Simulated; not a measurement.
# Si2Be2Na2, PBE: a self-consistent calculation at fixed positions

Program: an electronic-structure code (development build), plane waves with its own PAW datasets. The cell is a known structure type with other elements put in, then strained and with its atoms displaced. It was generated, and needn't be a real material.

## Input

Lengths are in Å, energies in eV and positions fractional. Keys for the starting density, mixing and convergence are left out.

```yaml
crystal:
  lattice:
    - [3.877974, 0.019797, -0.03183]
    - [-1.921842, 3.314334, -0.046391]
    - [-0.071587, -0.161805, 8.841377]
  atoms:
    - { symbol: Si, position: [0.30054, 0.740359, 0.256107] }
    - { symbol: Si, position: [0.602534, 0.305106, 0.724458] }
    - { symbol: Be, position: [0.276134, 0.675424, 0.711747] }
    - { symbol: Be, position: [0.730336, 0.429154, 0.251889] }
    - { symbol: Na, position: [0.008438, 0.01642, 0.019691] }
    - { symbol: Na, position: [0.013089, 0.065433, 0.527276] }
kpoints:
  mp_grid: { grid: [5, 5, 2], shift: [0.0, 0.5, 0.0] }
magnetization:
  spin_polarized: false
scf:
  occupations: { method: fermi_dirac }
  lower_state_search: "off"
hamiltonian:
  pseudopotentials: { kind: paw }
  xc: pbe
basis:
  ecutwfc: 420
```

## Result

- Free energy: -4427.3818 eV per cell, -737.8970 eV per atom (its zero depends on the PAW datasets)
- Energy extrapolated to zero smearing: -4427.3243 eV per cell
- Valence electrons: 30
- k-points at the start of the run: 26
- Spin: not polarised

Electrons near each atom are the smooth valence density's integral over a sphere (radii in Å: Si 1.40, Be 1.31, Na 1.40). The spheres may overlap, only waves up to 11 Å⁻¹ are summed, and the values aren't ionic charges.

| Atom | Electrons |
|---|---|
| Si 1 | 3.33 |
| Si 2 | 3.32 |
| Be 3 | 2.02 |
| Be 4 | 2.06 |
| Na 5 | 8.27 |
| Na 6 | 8.44 |

Long-wave Fourier components of the smooth valence density, as its integral over the cell times exp(-iG·r), in electrons:

| h k l | d, Å | Re | Im |
|---|---|---|---|
| 0 0 1 | 8.836 | -1.10 | 0.32 |
| 0 0 2 | 4.418 | 7.72 | -5.53 |
| 1 0 0 | 3.363 | 12.2 | -1.45 |
| 1 -1 0 | 3.335 | 10.9 | 1.48 |
| 0 1 0 | 3.322 | 11.7 | -3.06 |
| 1 0 -1 | 3.178 | 0.82 | 0.64 |
| 0 1 -1 | 3.148 | -1.20 | 1.76 |
| 1 -1 1 | 3.125 | 0.85 | -0.95 |
| 1 -1 -1 | 3.115 | 0.38 | -2.49 |
| 1 0 1 | 3.110 | -0.26 | -0.10 |
| 0 1 1 | 3.073 | 2.49 | 2.22 |
| 0 0 3 | 2.945 | 1.42 | 1.10 |
| 1 0 -2 | 2.719 | 13.2 | 2.89 |
| 0 1 -2 | 2.704 | 13.6 | 0.10 |

This state isn't known to be the ground state.
